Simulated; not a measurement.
# Hg4Li3ScN4, r2SCAN: a self-consistent calculation at fixed positions

Program: an electronic-structure code (development build), plane waves with its own PAW datasets. The cell is a crystal's, with a point defect. It was generated, and needn't be a real material.

## Input

Lengths are in Å, energies in eV and positions fractional. Keys for the starting density, mixing and convergence are left out.

```yaml
crystal:
  lattice:
    - [7.820859, -0.295405, -0.09604]
    - [-0.144715, 3.789926, -0.144581]
    - [-0.067271, -0.206725, 5.487345]
  atoms:
    - { symbol: Hg, position: [0.169069, 0.22689, 0.01254] }
    - { symbol: Hg, position: [0.373973, 0.742857, 0.534339] }
    - { symbol: Hg, position: [0.647919, 0.279568, 0.468784] }
    - { symbol: Hg, position: [0.841859, 0.748682, 0.973967] }
    - { symbol: Li, position: [0.096447, 0.233455, 0.585798] }
    - { symbol: Li, position: [0.390455, 0.758476, 0.069308] }
    - { symbol: Sc, position: [0.59975, 0.233126, 0.993753] }
    - { symbol: Li, position: [0.924338, 0.71947, 0.453134] }
    - { symbol: "N", position: [0.36743, 0.238265, 0.277772] }
    - { symbol: "N", position: [0.141158, 0.755264, 0.770197] }
    - { symbol: "N", position: [0.867941, 0.247379, 0.258637] }
    - { symbol: "N", position: [0.625762, 0.788397, 0.752215] }
kpoints:
  mp_grid: { grid: [3, 5, 4], shift: [0.5, 0.5, 0.0] }
magnetization:
  spin_polarized: false
scf:
  occupations: { method: fermi_dirac }
  lower_state_search: "off"
hamiltonian:
  pseudopotentials: { kind: paw }
  xc: r2scan
total_charge: 1
basis:
  ecutwfc: 500
```

## Result

- Free energy: -59613.7649 eV per cell, -4967.8137 eV per atom (its zero depends on the PAW datasets)
- Energy extrapolated to zero smearing: -59613.7303 eV per cell
- Valence electrons: 119
- k-points at the start of the run: 31
- Spin: not polarised

Electrons near each atom are the smooth valence density's integral over a sphere (radii in Å: Hg 1.40, Li 1.40, Sc 1.40, N 1.02). The spheres may overlap, only waves up to 11 Å⁻¹ are summed, and the values aren't ionic charges.

| Atom | Electrons |
|---|---|
| Hg 1 | 18.78 |
| Hg 2 | 18.70 |
| Hg 3 | 18.80 |
| Hg 4 | 18.77 |
| Li 5 | 2.96 |
| Li 6 | 3.17 |
| Sc 7 | 9.78 |
| Li 8 | 2.93 |
| N 9 | 4.74 |
| N 10 | 4.67 |
| N 11 | 4.66 |
| N 12 | 4.81 |

Long-wave Fourier components of the smooth valence density, as its integral over the cell times exp(-iG·r), in electrons:

| h k l | d, Å | Re | Im |
|---|---|---|---|
| 1 0 0 | 7.801 | -10.7 | 4.40 |
| 0 0 1 | 5.474 | 6.73 | 1.65 |
| 1 0 -1 | 4.543 | 23.5 | 0.71 |
| 1 0 1 | 4.421 | 27.5 | 2.26 |
| 2 0 0 | 3.901 | -15.2 | -3.78 |
| 0 1 0 | 3.773 | 0.75 | -5.05 |
| 1 -1 0 | 3.505 | 0.32 | -6.40 |
| 1 1 0 | 3.298 | 1.98 | 0.28 |
| 0 1 -1 | 3.225 | 26.0 | -4.97 |
| 2 0 -1 | 3.221 | -16.4 | -5.90 |
| 2 0 1 | 3.134 | 0.96 | -5.36 |
| 1 -1 1 | 3.034 | 27.6 | -4.41 |
| 0 1 1 | 3.000 | -13.7 | -2.69 |
| 1 1 -1 | 2.930 | -34.2 | 7.60 |

This state isn't known to be the ground state.
